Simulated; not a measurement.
# Rb2Li2Cr2O8, a composed functional: a self-consistent calculation at fixed positions

Program: an electronic-structure code (development build), plane waves with its own PAW datasets. The cell is disordered. It was generated, and needn't be a real material.

## Input

Lengths are in Å, energies in eV and positions fractional. Keys for the starting density, mixing and convergence are left out.

```yaml
crystal:
  lattice:
    - [5.566242, 0.183032, -1.565351]
    - [-0.90191, 7.971616, -0.678292]
    - [-0.668986, 0.447182, 5.979804]
  atoms:
    - { symbol: Rb, position: [0.372079, 0.701519, 0.243129] }
    - { symbol: Rb, position: [0.237807, 0.00595, 0.694912] }
    - { symbol: Li, position: [0.676349, 0.073009, 0.275077] }
    - { symbol: Li, position: [0.685165, 0.730617, 0.86918] }
    - { symbol: Cr, position: [0.115898, 0.404963, 0.797823] }
    - { symbol: Cr, position: [0.126755, 0.307905, 0.270537] }
    - { symbol: O, position: [0.631112, 0.34129, 0.388546] }
    - { symbol: O, position: [0.480338, 0.330373, 0.655297] }
    - { symbol: O, position: [0.709964, 0.450686, 0.01666] }
    - { symbol: O, position: [0.705442, 0.507296, 0.634625] }
    - { symbol: O, position: [0.884146, 0.504837, 0.387978] }
    - { symbol: O, position: [0.893449, 0.772895, 0.281826] }
    - { symbol: O, position: [0.929631, 0.693509, 0.641583] }
    - { symbol: O, position: [0.766715, 0.182842, 0.957057] }
kpoints:
  mp_grid: { grid: [4, 3, 3], shift: [0.0, 0.5, 0.0] }
magnetization:
  spin_polarized: false
scf:
  occupations: { method: fermi_dirac }
  lower_state_search: "off"
hamiltonian:
  pseudopotentials: { kind: paw }
  xc: { exchange: rpbe, correlation: lyp }
basis:
  ecutwfc: 420
```

## Result

- Free energy: -18256.4601 eV per cell, -1304.0329 eV per atom (its zero depends on the PAW datasets)
- Energy extrapolated to zero smearing: -18256.1160 eV per cell
- Valence electrons: 100
- k-points at the start of the run: 19
- Spin: not polarised

Electrons near each atom are the smooth valence density's integral over a sphere (radii in Å: Rb 1.40, Li 1.40, Cr 1.40, O 0.95). The spheres may overlap, only waves up to 11 Å⁻¹ are summed, and the values aren't ionic charges.

| Atom | Electrons |
|---|---|
| Rb 1 | 7.47 |
| Rb 2 | 7.46 |
| Li 3 | 2.38 |
| Li 4 | 2.45 |
| Cr 5 | 12.57 |
| Cr 6 | 12.65 |
| O 7 | 5.29 |
| O 8 | 5.32 |
| O 9 | 5.24 |
| O 10 | 5.29 |
| O 11 | 5.26 |
| O 12 | 5.35 |
| O 13 | 5.33 |
| O 14 | 5.32 |

Long-wave Fourier components of the smooth valence density, as the integral over the cell of the density times exp(-iG·r), in electrons:

| h k l | d, Å | Re | Im |
|---|---|---|---|
| 0 1 0 | 8.038 | -29.8 | -16.2 |
| 0 0 1 | 5.598 | -7.42 | -0.34 |
| 1 0 0 | 5.360 | 13.4 | 5.28 |
| 1 0 -1 | 4.888 | -3.49 | 1.99 |
| 0 1 -1 | 4.636 | 1.61 | -2.12 |
| 1 -1 0 | 4.581 | -0.46 | -7.03 |
| 0 1 1 | 4.553 | 6.81 | -4.78 |
| 1 1 0 | 4.347 | -11.9 | -7.15 |
| 1 -1 -1 | 4.243 | -16.8 | 16.1 |
| 1 1 -1 | 4.112 | 5.63 | 2.50 |
| 0 2 0 | 4.019 | -7.09 | 16.8 |
| 1 -2 0 | 3.307 | -11.2 | -1.95 |
| 1 0 1 | 3.305 | 2.50 | 0.16 |
| 0 2 -1 | 3.295 | 0.31 | -18.9 |

This state isn't known to be the ground state. Spin polarisation was switched off, and a magnetic state may lie much lower.
